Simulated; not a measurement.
# Be2Se2Mn, a composed functional: a self-consistent calculation at fixed positions

Program: an electronic-structure code (development build), plane waves with its own PAW datasets. The cell is a crystal's, with a point defect. It was generated, and needn't be a real material.

## Input

Lengths are in Å, energies in eV and positions fractional. Keys for the starting density, mixing and convergence are left out.

```yaml
crystal:
  lattice:
    - [-5.276815, 2.693713, 2.56]
    - [2.705948, -0.011334, 2.706415]
    - [2.642905, 2.650998, 0.05171]
  atoms:
    - { symbol: Be, position: [0.992075, 0.025839, 0.981014] }
    - { symbol: Be, position: [0.491169, 0.492882, 0.486372] }
    - { symbol: Se, position: [0.12947, 0.367618, 0.380548] }
    - { symbol: Se, position: [0.625042, 0.873936, 0.850236] }
    - { symbol: Mn, position: [0.350142, 0.05393, 0.037844], spin: 4.5 }
kpoints:
  mp_grid: { grid: [2, 3, 3], shift: [0, 0, 0] }
magnetization:
  spin_polarized: true
scf:
  occupations: { method: cold, width: 0.0425 }
hamiltonian:
  pseudopotentials: { kind: paw }
  xc:
    exchange: pbe
    correlation: pbe
    exx: { coeff: 0.166, omega: 0.147 }
basis:
  ecutwfc: 420
```

## Result

The hybrid ran on the mesh above. Its free energy and density were then corrected to a 3×6×6 mesh, by adding the change that a PBE run showed between the two meshes.

- Free energy: -15023.5286 eV per cell, -3004.7057 eV per atom (its zero depends on the PAW datasets)
- Valence electrons: 51
- k-points at the start of the run: 10
- Spin: collinear
- Total spin moment of the cell: about 3.5 μB

Electrons near each atom are the smooth valence density's integral over a sphere (radii in Å: Be 1.31, Se 1.40, Mn 1.40). The spheres may overlap, only waves up to 11 Å⁻¹ are summed, and the values aren't ionic charges. The spin moments are the program's own, from other spheres that don't overlap.

| Atom | Electrons | Spin moment, μB |
|---|---|---|
| Be 1 | 2.09 | -0.01 |
| Be 2 | 2.47 | -0.04 |
| Se 3 | 15.45 | 0.03 |
| Se 4 | 15.30 | 0.06 |
| Mn 5 | 14.88 | 2.90 |

Long-wave Fourier components of the smooth valence density, as its integral over the cell times exp(-iG·r), in electrons:

| h k l | d, Å | Re | Im |
|---|---|---|---|
| 1 0 0 | 6.088 | -8.29 | -11.3 |
| 0 1 0 | 3.238 | 10.6 | -4.10 |
| 1 -1 -1 | 3.228 | 0.20 | -12.0 |
| 0 0 1 | 3.190 | 8.90 | -1.08 |
| 1 -1 0 | 3.117 | -0.95 | 12.1 |
| 0 1 1 | 3.100 | 8.34 | 16.3 |
| 2 0 0 | 3.044 | -2.76 | -11.8 |
| 1 0 -1 | 3.020 | -1.30 | 12.0 |
| 1 0 1 | 2.664 | -26.5 | -7.14 |
| 1 1 0 | 2.655 | -27.2 | -5.79 |
| 2 -1 -1 | 2.655 | -26.6 | 8.56 |
| 2 -1 0 | 2.466 | -5.00 | 6.53 |
| 1 1 1 | 2.454 | -7.37 | -4.52 |
| 2 0 -1 | 2.391 | -5.49 | 8.37 |

This state isn't known to be the ground state.
